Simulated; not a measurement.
# P2Fe2Se6, PBE: a self-consistent calculation at fixed positions

Program: an electronic-structure code (development build), plane waves with its own PAW datasets. The cell matches entry 1527653 of the Crystallography Open Database, at 1.000 times its volume per atom.

## Input

Lengths are in Å, energies in eV and positions fractional. Keys for the starting density, mixing and convergence are left out.

```yaml
crystal:
  lattice:
    - [6.265589, 0.0, 0.0]
    - [-3.132795, 5.42616, 0.0]
    - [-3.132795, 1.80872, 6.600621]
  atoms:
    - { symbol: P, position: [0.5569, 0.4431, 0.6707] }
    - { symbol: Fe, position: [0.8313, 0.1687, 0.4939] }
    - { symbol: Fe, position: [0.1658, 0.8342, 0.4974] }
    - { symbol: Se, position: [0.5697, 0.0582, 0.7438] }
    - { symbol: Se, position: [0.9418, 0.7677, 0.7438] }
    - { symbol: Se, position: [0.2323, 0.4303, 0.7438] }
    - { symbol: P, position: [0.4437, 0.5563, 0.3311] }
    - { symbol: Se, position: [0.4115, 0.917, 0.24] }
    - { symbol: Se, position: [0.083, 0.2545, 0.24] }
    - { symbol: Se, position: [0.7455, 0.5885, 0.24] }
kpoints:
  mp_grid: { grid: [4, 4, 3], shift: [0.5, 0.5, 0.5] }
magnetization:
  spin_polarized: false
scf:
  occupations: { method: fermi_dirac }
  lower_state_search: "off"
hamiltonian:
  pseudopotentials: { kind: paw }
  xc: pbe
basis:
  ecutwfc: 420
```

## Result

- Free energy: -43286.5013 eV per cell, -4328.6501 eV per atom (its zero depends on the PAW datasets)
- Energy extrapolated to zero smearing: -43286.3687 eV per cell
- Valence electrons: 138
- k-points at the start of the run: 24
- Spin: not polarised

Electrons near each atom are the smooth valence density's integral over a sphere (radii in Å: P 1.39, Fe 1.40, Se 1.40). The spheres may overlap, only waves up to 11 Å⁻¹ are summed, and the values aren't ionic charges.

| Atom | Electrons |
|---|---|
| P 1 | 4.85 |
| Fe 2 | 15.28 |
| Fe 3 | 15.41 |
| Se 4 | 14.98 |
| Se 5 | 14.98 |
| Se 6 | 14.98 |
| P 7 | 5.25 |
| Se 8 | 15.09 |
| Se 9 | 15.09 |
| Se 10 | 15.09 |

Long-wave Fourier components of the smooth valence density, as the integral over the cell of the density times exp(-iG·r), in electrons:

| h k l | d, Å | Re | Im |
|---|---|---|---|
| 0 0 1 | 6.601 | -32.3 | -0.76 |
| 0 1 0 | 5.233 | 9.38 | 3.17 |
| 1 0 0 | 5.233 | 9.38 | -3.17 |
| 1 -1 -1 | 5.233 | 9.38 | 3.17 |
| 1 0 -1 | 4.758 | -11.7 | -1.67 |
| 0 1 1 | 4.758 | -11.7 | 1.67 |
| 1 -1 0 | 4.758 | -11.7 | 1.67 |
| 0 1 -1 | 3.657 | -9.35 | -1.47 |
| 1 0 1 | 3.657 | -9.35 | 1.47 |
| 1 -1 -2 | 3.657 | -9.35 | -1.47 |
| 0 0 2 | 3.300 | -46.4 | -5.69 |
| 0 1 2 | 3.199 | 11.7 | -2.23 |
| 1 0 -2 | 3.199 | 11.7 | 2.23 |
| 1 -1 1 | 3.199 | 11.7 | -2.23 |

This state isn't known to be the ground state. Spin polarisation was switched off, and a magnetic state may lie much lower.
